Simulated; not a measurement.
# Sc2Cd6, a composed functional: a self-consistent calculation at fixed positions

Program: an electronic-structure code (development build), plane waves with its own PAW datasets. The cell is a known structure type with other elements put in, at an estimated volume, with no exact symmetry. It was generated, and needn't be a real material.

## Input

Lengths are in Å, energies in eV and positions fractional. Keys for the starting density, mixing and convergence are left out.

```yaml
crystal:
  lattice:
    - [3.16679124, 5.39885501, 0.13379333]
    - [-3.20122356, 5.41873519, 0.05873708]
    - [0.05754343, 0.08522072, 4.66001554]
  atoms:
    - { symbol: Sc, position: [0.32545, 0.327663, 0.233033] }
    - { symbol: Sc, position: [0.66114, 0.676497, 0.724991] }
    - { symbol: Cd, position: [0.826748, 0.850185, 0.261549] }
    - { symbol: Cd, position: [0.182519, 0.651703, 0.750154] }
    - { symbol: Cd, position: [0.338529, 0.820663, 0.263032] }
    - { symbol: Cd, position: [0.165007, 0.16451, 0.719485] }
    - { symbol: Cd, position: [0.844934, 0.320808, 0.239151] }
    - { symbol: Cd, position: [0.654599, 0.16177, 0.749555] }
kpoints:
  mp_grid: { grid: [4, 3, 4], shift: [0.0, 0.0, 0.0] }
magnetization:
  spin_polarized: false
scf:
  occupations: { method: fermi_dirac }
  lower_state_search: "off"
hamiltonian:
  pseudopotentials: { kind: paw }
  xc: { exchange: { b88: 0.65, rpw86: 0.35 }, correlation: lyp }
basis:
  ecutwfc: 420
```

## Result

- Free energy: -53974.0804 eV per cell, -6746.7600 eV per atom (its zero depends on the PAW datasets)
- Energy extrapolated to zero smearing: -53974.0100 eV per cell
- Valence electrons: 142
- k-points at the start of the run: 26
- Spin: not polarised

Electrons near each atom are the smooth valence density's integral over a sphere (radii in Å: Sc 1.40, Cd 1.40). The spheres may overlap, only waves up to 11 Å⁻¹ are summed, and the values aren't ionic charges.

| Atom | Electrons |
|---|---|
| Sc 1 | 9.59 |
| Sc 2 | 9.56 |
| Cd 3 | 18.92 |
| Cd 4 | 18.92 |
| Cd 5 | 18.93 |
| Cd 6 | 18.93 |
| Cd 7 | 18.90 |
| Cd 8 | 18.93 |

Long-wave Fourier components of the smooth valence density, as its integral over the cell times exp(-iG·r), in electrons:

| h k l | d, Å | Re | Im |
|---|---|---|---|
| 0 1 0 | 5.503 | 10.1 | -1.39 |
| 1 0 0 | 5.469 | 6.02 | -1.83 |
| 1 1 0 | 5.406 | 8.15 | 1.31 |
| 0 0 1 | 4.657 | -5.08 | -0.23 |
| 1 0 1 | 3.616 | 14.0 | -1.09 |
| 1 1 1 | 3.593 | -11.9 | 1.26 |
| 0 1 -1 | 3.559 | -15.4 | -0.29 |
| 0 1 1 | 3.550 | 9.46 | -3.94 |
| 1 0 -1 | 3.479 | -14.7 | 4.35 |
| 1 1 -1 | 3.467 | 15.5 | 5.20 |
| 1 -1 0 | 3.183 | -14.5 | 8.52 |
| 1 2 0 | 3.146 | -14.8 | 3.31 |
| 2 1 0 | 3.127 | -14.7 | -4.33 |
| 0 2 0 | 2.751 | -42.4 | -2.53 |

This state isn't known to be the ground state.
